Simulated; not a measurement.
# Ni4Al2O10, PBE +U: a self-consistent calculation at fixed positions

Program: an electronic-structure code (development build), plane waves with its own PAW datasets. The cell is a known structure type with other elements put in, at an estimated volume. It was generated, and needn't be a real material.

## Input

Lengths are in Å, energies in eV and positions fractional. Keys for the starting density, mixing and convergence are left out.

```yaml
crystal:
  lattice:
    - [5.56469432, 0.0, 0.0]
    - [1.46272256, 6.23636104, 0.0]
    - [-0.21634493, -1.35438742, 5.21358345]
  atoms:
    - { symbol: Ni, position: [0.7499, 0.5008, 0.3925], spin: 2.0 }
    - { symbol: Ni, position: [0.2501, 0.4992, 0.6075], spin: 2.0 }
    - { symbol: Ni, position: [0.2647, 0.1869, 0.0214], spin: -2.0 }
    - { symbol: Ni, position: [0.7353, 0.8131, 0.9786], spin: -2.0 }
    - { symbol: Al, position: [0.7518, 0.276, 0.8316], spin: 0.0 }
    - { symbol: Al, position: [0.2482, 0.724, 0.1684], spin: 0.0 }
    - { symbol: O, position: [0.032, 0.14, 0.764], spin: 0.0 }
    - { symbol: O, position: [0.968, 0.86, 0.236], spin: 0.0 }
    - { symbol: O, position: [0.612, 0.125, 0.942], spin: 0.0 }
    - { symbol: O, position: [0.388, 0.875, 0.058], spin: 0.0 }
    - { symbol: O, position: [0.614, 0.333, 0.581], spin: 0.0 }
    - { symbol: O, position: [0.386, 0.667, 0.419], spin: 0.0 }
    - { symbol: O, position: [0.253, 0.498, 0.956], spin: 0.0 }
    - { symbol: O, position: [0.747, 0.502, 0.044], spin: 0.0 }
    - { symbol: O, position: [0.112, 0.302, 0.353], spin: 0.0 }
    - { symbol: O, position: [0.888, 0.698, 0.647], spin: 0.0 }
kpoints:
  mp_grid: { grid: [4, 3, 4], shift: [0.5, 0.0, 0.5] }
magnetization:
  spin_polarized: true
scf:
  occupations: { method: methfessel_paxton, width: 0.287 }
hamiltonian:
  pseudopotentials: { kind: paw }
  xc: pbe
  hubbard:
    projectors: all-electron-ortho-atomic
    sites:
      - { species: Ni, l: d, u_eff: 1.82 }
      - { species: O, l: p, u_eff: 5.4 }
basis:
  ecutwfc: 420
```

## Result

- Free energy: -30073.9332 eV per cell, -1879.6208 eV per atom (its zero depends on the PAW datasets)
- Energy extrapolated to zero smearing: -30073.9435 eV per cell
- Valence electrons: 138
- k-points at the start of the run: 24
- Spin: collinear
- Total spin moment of the cell: about -2.0 μB

Electrons near each atom are the smooth valence density's integral over a sphere (radii in Å: Ni 1.38, Al 1.40, O 0.95). The spheres may overlap, only waves up to 11 Å⁻¹ are summed, and the values aren't ionic charges. The spin moments are the program's own, from other spheres that don't overlap.

| Atom | Electrons | Spin moment, μB |
|---|---|---|
| Ni 1 | 17.87 | 1.81 |
| Ni 2 | 17.87 | 1.81 |
| Ni 3 | 17.89 | -1.89 |
| Ni 4 | 17.89 | -1.89 |
| Al 5 | 6.90 | 0.00 |
| Al 6 | 6.90 | 0.00 |
| O 7 | 5.61 | -0.73 |
| O 8 | 5.61 | -0.73 |
| O 9 | 5.87 | -0.28 |
| O 10 | 5.87 | -0.28 |
| O 11 | 5.83 | 0.28 |
| O 12 | 5.83 | 0.28 |
| O 13 | 5.90 | 0.08 |
| O 14 | 5.90 | 0.08 |
| O 15 | 5.63 | -0.04 |
| O 16 | 5.63 | -0.04 |

Long-wave Fourier components of the smooth valence density, as its integral over the cell times exp(-iG·r), in electrons:

| h k l | d, Å | Re | Im |
|---|---|---|---|
| 0 1 0 | 6.036 | -26.1 | 0.00 |
| 1 0 0 | 5.417 | -1.09 | 0.00 |
| 0 0 1 | 5.214 | 13.9 | 0.00 |
| 1 1 0 | 4.578 | -21.7 | 0.00 |
| 0 1 -1 | 4.552 | 33.6 | 0.00 |
| 1 0 1 | 3.792 | -0.58 | 0.00 |
| 1 1 -1 | 3.783 | -7.53 | 0.00 |
| 1 0 -1 | 3.721 | -13.8 | 0.00 |
| 1 -1 0 | 3.643 | 23.3 | 0.00 |
| 0 1 1 | 3.531 | 41.1 | 0.00 |
| 1 -1 1 | 3.248 | -0.42 | 0.00 |
| 1 1 1 | 3.176 | -49.7 | 0.00 |
| 0 2 0 | 3.018 | 2.94 | 0.00 |
| 0 2 -1 | 2.954 | -31.9 | 0.00 |

This state isn't known to be the ground state.
